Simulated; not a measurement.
# NAuSr3, PBE: a self-consistent calculation at fixed positions

Program: an electronic-structure code (development build), plane waves with its own PAW datasets. The cell is a known structure type with other elements put in, then strained and with its atoms displaced. It was generated, and needn't be a real material.

## Input

Lengths are in Å, energies in eV and positions fractional. Keys for the starting density, mixing and convergence are left out.

```yaml
crystal:
  lattice:
    - [5.106363, 0.059269, -0.057032]
    - [0.059269, 5.182362, 0.023458]
    - [-0.057032, 0.023458, 5.137398]
  atoms:
    - { symbol: "N", position: [0.494575, 0.480319, 0.491567] }
    - { symbol: Au, position: [0.013657, 0.978936, 0.002542] }
    - { symbol: Sr, position: [0.010435, 0.492448, 0.482202] }
    - { symbol: Sr, position: [0.4989, 0.995629, 0.49087] }
    - { symbol: Sr, position: [0.503649, 0.49328, 0.994729] }
kpoints:
  mp_grid: { grid: [4, 4, 4], shift: [0.0, 0.0, 0.0] }
magnetization:
  spin_polarized: false
scf:
  occupations: { method: fermi_dirac }
  lower_state_search: "off"
hamiltonian:
  pseudopotentials: { kind: paw }
  xc: pbe
basis:
  ecutwfc: 420
```

## Result

- Free energy: -24168.7152 eV per cell, -4833.7430 eV per atom (its zero depends on the PAW datasets)
- Energy extrapolated to zero smearing: -24168.6634 eV per cell
- Valence electrons: 54
- k-points at the start of the run: 36
- Spin: not polarised

Electrons near each atom are the smooth valence density's integral over a sphere (radii in Å: N 1.02, Au 1.40, Sr 1.40). The spheres may overlap, only waves up to 11 Å⁻¹ are summed, and the values aren't ionic charges.

| Atom | Electrons |
|---|---|
| N 1 | 4.73 |
| Au 2 | 17.73 |
| Sr 3 | 8.12 |
| Sr 4 | 8.10 |
| Sr 5 | 8.10 |

Long-wave Fourier components of the smooth valence density, as its integral over the cell times exp(-iG·r), in electrons:

| h k l | d, Å | Re | Im |
|---|---|---|---|
| 0 1 0 | 5.181 | 3.97 | 1.09 |
| 0 0 1 | 5.136 | 4.13 | -1.50 |
| 1 0 0 | 5.104 | 4.00 | -1.91 |
| 1 1 0 | 3.679 | 12.1 | 1.32 |
| 0 1 1 | 3.665 | 12.0 | 2.31 |
| 1 0 -1 | 3.662 | 12.2 | 0.00 |
| 0 1 -1 | 3.631 | 11.9 | 2.07 |
| 1 -1 0 | 3.595 | 11.7 | -2.92 |
| 1 0 1 | 3.581 | 11.9 | -0.98 |
| 1 1 -1 | 3.004 | 22.0 | -0.41 |
| 1 1 1 | 2.978 | 21.9 | 0.70 |
| 1 -1 -1 | 2.977 | 21.5 | -3.66 |
| 1 -1 1 | 2.915 | 21.1 | -2.51 |
| 0 2 0 | 2.591 | 24.1 | 4.31 |

This state isn't known to be the ground state.
